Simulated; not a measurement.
# NiZrF6, r2SCAN with spin-orbit coupling: a self-consistent calculation at fixed positions

Program: an electronic-structure code (development build), plane waves with its own PAW datasets. The cell is a known structure type with other elements put in, then strained and with its atoms displaced. It was generated, and needn't be a real material.

## Input

Lengths are in Å, energies in eV and positions fractional. Keys for the starting density, mixing and convergence are left out.

```yaml
crystal:
  lattice:
    - [5.620944, 0.052432, 0.065796]
    - [-2.765065, 4.629559, 0.014745]
    - [-2.739234, 1.572617, 4.7746]
  atoms:
    - { symbol: Ni, position: [0.000929, 0.978284, 0.987732], spin: 2, spin_axis: [-0.47849, 0.2747, 0.83402] }
    - { symbol: Zr, position: [0.521109, 0.512157, 0.494301] }
    - { symbol: F, position: [0.188242, 0.261124, 0.270013] }
    - { symbol: F, position: [0.752176, 0.644329, 0.238329] }
    - { symbol: F, position: [0.332661, 0.821981, 0.279797] }
    - { symbol: F, position: [0.824268, 0.750765, 0.746665] }
    - { symbol: F, position: [0.248423, 0.298645, 0.752638] }
    - { symbol: F, position: [0.671853, 0.155382, 0.727104] }
kpoints:
  mp_grid: { grid: [4, 4, 4], shift: [0.0, 0.5, 0.5] }
magnetization:
  noncollinear: true
  spin_orbit: true
scf:
  occupations: { method: fermi_dirac }
hamiltonian:
  pseudopotentials: { kind: paw_fr }
  xc: r2scan
basis:
  ecutwfc: 500
```

## Result

- Free energy: -14900.9470 eV per cell, -1862.6184 eV per atom (its zero depends on the PAW datasets)
- Energy extrapolated to zero smearing: -14900.9470 eV per cell
- Valence electrons: 72
- k-points at the start of the run: 64
- Spin: spinor wavefunctions
- Total spin moment of the cell: about (-1.0, 0.6, 1.7) μB

Electrons near each atom are the smooth valence density's integral over a sphere (radii in Å: Ni 1.38, Zr 1.40, F 0.96). The spheres may overlap, only waves up to 11 Å⁻¹ are summed, and the values aren't ionic charges. The spin moments are the program's own, under a smooth weight round each atom that overlaps its neighbours', so an atom can show some of a neighbour's spin and they needn't add up to the total.

| Atom | Electrons | Spin moment (x, y, z), μB |
|---|---|---|
| Ni 1 | 17.41 | -0.84, 0.48, 1.46 |
| Zr 2 | 10.30 | -0.01, 0.01, 0.02 |
| F 3 | 6.76 | -0.02, 0.01, 0.03 |
| F 4 | 6.76 | -0.04, 0.02, 0.07 |
| F 5 | 6.77 | -0.03, 0.02, 0.06 |
| F 6 | 6.81 | -0.06, 0.04, 0.11 |
| F 7 | 6.76 | -0.05, 0.03, 0.09 |
| F 8 | 6.75 | -0.03, 0.02, 0.06 |

Long-wave Fourier components of the smooth valence density, as its integral over the cell times exp(-iG·r), in electrons:

| h k l | d, Å | Re | Im |
|---|---|---|---|
| 0 0 1 | 4.790 | 4.68 | 1.03 |
| 1 0 0 | 4.639 | 6.57 | 0.81 |
| 1 -1 -1 | 4.515 | 9.27 | -4.43 |
| 0 1 0 | 4.403 | 7.28 | 1.99 |
| 1 -1 0 | 3.992 | 31.4 | -3.42 |
| 1 0 -1 | 3.965 | 32.1 | -1.83 |
| 0 1 1 | 3.942 | 29.4 | 6.64 |
| 1 0 1 | 2.930 | 10.9 | 1.95 |
| 1 -1 -2 | 2.857 | 10.5 | -3.76 |
| 0 1 -1 | 2.817 | 9.49 | -2.07 |
| 2 -1 -1 | 2.809 | 5.05 | -1.35 |
| 1 1 0 | 2.738 | 4.40 | 0.00 |
| 1 -2 -1 | 2.695 | 5.49 | -6.26 |
| 1 -1 1 | 2.472 | 8.45 | -0.40 |

This state isn't known to be the ground state.
